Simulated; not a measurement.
# Se4Cd4, r2SCAN: a self-consistent calculation at fixed positions

Program: an electronic-structure code (development build), plane waves with its own PAW datasets. The cell is a slab in vacuum. It was generated, and needn't be a real material.

## Input

Lengths are in Å, energies in eV and positions fractional. Keys for the starting density, mixing and convergence are left out.

```yaml
crystal:
  lattice:
    - [3.699689, 0.0, 0.0]
    - [0.009934, -3.750327, 0.0]
    - [0.0, 0.0, 22.015483]
  atoms:
    - { symbol: Se, position: [0.017236, 0.000414, 0.128106] }
    - { symbol: Se, position: [0.996285, 0.942541, 0.295846] }
    - { symbol: Se, position: [0.992724, 0.939905, 0.453718] }
    - { symbol: Se, position: [0.999231, 0.956062, 0.617916] }
    - { symbol: Cd, position: [0.418205, 0.5484, 0.037425] }
    - { symbol: Cd, position: [0.408334, 0.51586, 0.220214] }
    - { symbol: Cd, position: [0.447227, 0.380075, 0.373334] }
    - { symbol: Cd, position: [0.350464, 0.486131, 0.551231] }
kpoints:
  mp_grid: { grid: [5, 5, 1], shift: [0.0, 0.5, 0.0] }
magnetization:
  spin_polarized: false
scf:
  occupations: { method: gaussian, width: 0.2592 }
  lower_state_search: "off"
hamiltonian:
  pseudopotentials: { kind: paw }
  xc: r2scan
basis:
  ecutwfc: 500
```

## Result

- Free energy: -54984.5053 eV per cell, -6873.0632 eV per atom (its zero depends on the PAW datasets)
- Energy extrapolated to zero smearing: -54984.3941 eV per cell
- Valence electrons: 144
- k-points at the start of the run: 13
- Spin: not polarised

Electrons near each atom are the smooth valence density's integral over a sphere (radii in Å: Se 1.40, Cd 1.40). The spheres may overlap, only waves up to 11 Å⁻¹ are summed, and the values aren't ionic charges.

| Atom | Electrons |
|---|---|
| Se 1 | 14.81 |
| Se 2 | 14.95 |
| Se 3 | 14.85 |
| Se 4 | 14.82 |
| Cd 5 | 18.47 |
| Cd 6 | 18.46 |
| Cd 7 | 18.45 |
| Cd 8 | 18.50 |

Long-wave Fourier components of the smooth valence density, as its integral over the cell times exp(-iG·r), in electrons:

| h k l | d, Å | Re | Im |
|---|---|---|---|
| 0 0 1 | 22.015 | -30.1 | -52.5 |
| 0 0 2 | 11.008 | 14.9 | -22.1 |
| 0 0 3 | 7.338 | 6.83 | 6.29 |
| 0 0 4 | 5.504 | -6.13 | -21.0 |
| 0 0 5 | 4.403 | 18.9 | -8.03 |
| 0 1 0 | 3.750 | -8.52 | 6.63 |
| 1 0 0 | 3.700 | 0.12 | -33.3 |
| 0 1 1 | 3.697 | -10.5 | 11.1 |
| 0 1 -1 | 3.697 | -8.04 | -0.94 |
| 0 0 6 | 3.669 | -10.6 | -9.46 |
| 1 0 1 | 3.648 | -22.5 | 11.7 |
| 1 0 -1 | 3.648 | -2.52 | -2.30 |
| 0 1 2 | 3.550 | 0.42 | 0.82 |
| 0 1 -2 | 3.550 | -20.3 | 3.57 |

This state isn't known to be the ground state.
